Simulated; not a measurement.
# TmO2H4, r2SCAN: a self-consistent calculation at fixed positions

Program: an electronic-structure code (development build), plane waves with its own PAW datasets. The system is an isolated atom, molecule or cluster in a periodic box.

## Input

Lengths are in Å, energies in eV and positions fractional. Keys for the starting density, mixing and convergence are left out.

```yaml
crystal:
  lattice:
    - [13.570046, 0.0, 0.0]
    - [0.0, 14.138491, 0.0]
    - [0.0, 0.0, 11.979075]
  atoms:
    - { symbol: Tm, position: [0.497090585, 0.501160162, 0.505453256] }
    - { symbol: O, position: [0.630541294, 0.61661538, 0.56312586] }
    - { symbol: H, position: [0.649373533, 0.680987399, 0.522770112] }
    - { symbol: H, position: [0.667624065, 0.6174656, 0.623480385] }
    - { symbol: O, position: [0.374258497, 0.382776121, 0.436998549] }
    - { symbol: H, position: [0.332375935, 0.386996104, 0.376519615] }
    - { symbol: H, position: [0.349878369, 0.319012601, 0.483456639] }
kpoints:
  mp_grid: { grid: [1, 1, 1], shift: [0.0, 0.0, 0.0] }
magnetization:
  spin_polarized: false
scf:
  occupations: { method: gaussian, width: 0.0107 }
  lower_state_search: standard
hamiltonian:
  pseudopotentials: { kind: paw }
  xc: r2scan
basis:
  ecutwfc: 500
```

## Result

- Free energy: -14120.3683 eV per cell, -2017.1955 eV per atom (its zero depends on the PAW datasets)
- Energy extrapolated to zero smearing: -14120.3627 eV per cell
- Valence electrons: 39
- k-points at the start of the run: 1
- Spin: not polarised

Electrons near each atom are the smooth valence density's integral over a sphere (radii in Å: Tm 1.40, O 0.95, H 0.66). The spheres may overlap, only waves up to 11 Å⁻¹ are summed, and the values aren't ionic charges.

| Atom | Electrons |
|---|---|
| Tm 1 | 20.79 |
| O 2 | 6.01 |
| H 3 | 0.83 |
| H 4 | 1.30 |
| O 5 | 5.93 |
| H 6 | 1.17 |
| H 7 | 0.74 |

Long-wave Fourier components of the smooth valence density, as its integral over the cell times exp(-iG·r), in electrons:

| h k l | d, Å | Re | Im |
|---|---|---|---|
| 0 1 0 | 14.139 | -33.6 | 0.14 |
| 1 0 0 | 13.570 | -32.8 | -0.32 |
| 0 0 1 | 11.979 | -36.3 | 0.80 |
| 1 1 0 | 9.790 | 21.4 | 0.26 |
| 1 -1 0 | 9.790 | 36.9 | 0.38 |
| 0 1 1 | 9.140 | 27.5 | -0.90 |
| 0 1 -1 | 9.140 | 35.5 | 0.62 |
| 1 0 1 | 8.981 | 26.5 | -0.41 |
| 1 0 -1 | 8.981 | 35.2 | 1.02 |
| 1 1 1 | 7.581 | -15.0 | 0.40 |
| 1 1 -1 | 7.581 | -26.4 | -0.89 |
| 1 -1 1 | 7.581 | -34.0 | 0.38 |
| 1 -1 -1 | 7.581 | -35.1 | -1.13 |
| 0 2 0 | 7.069 | 21.5 | -0.31 |

This state isn't known to be the ground state.
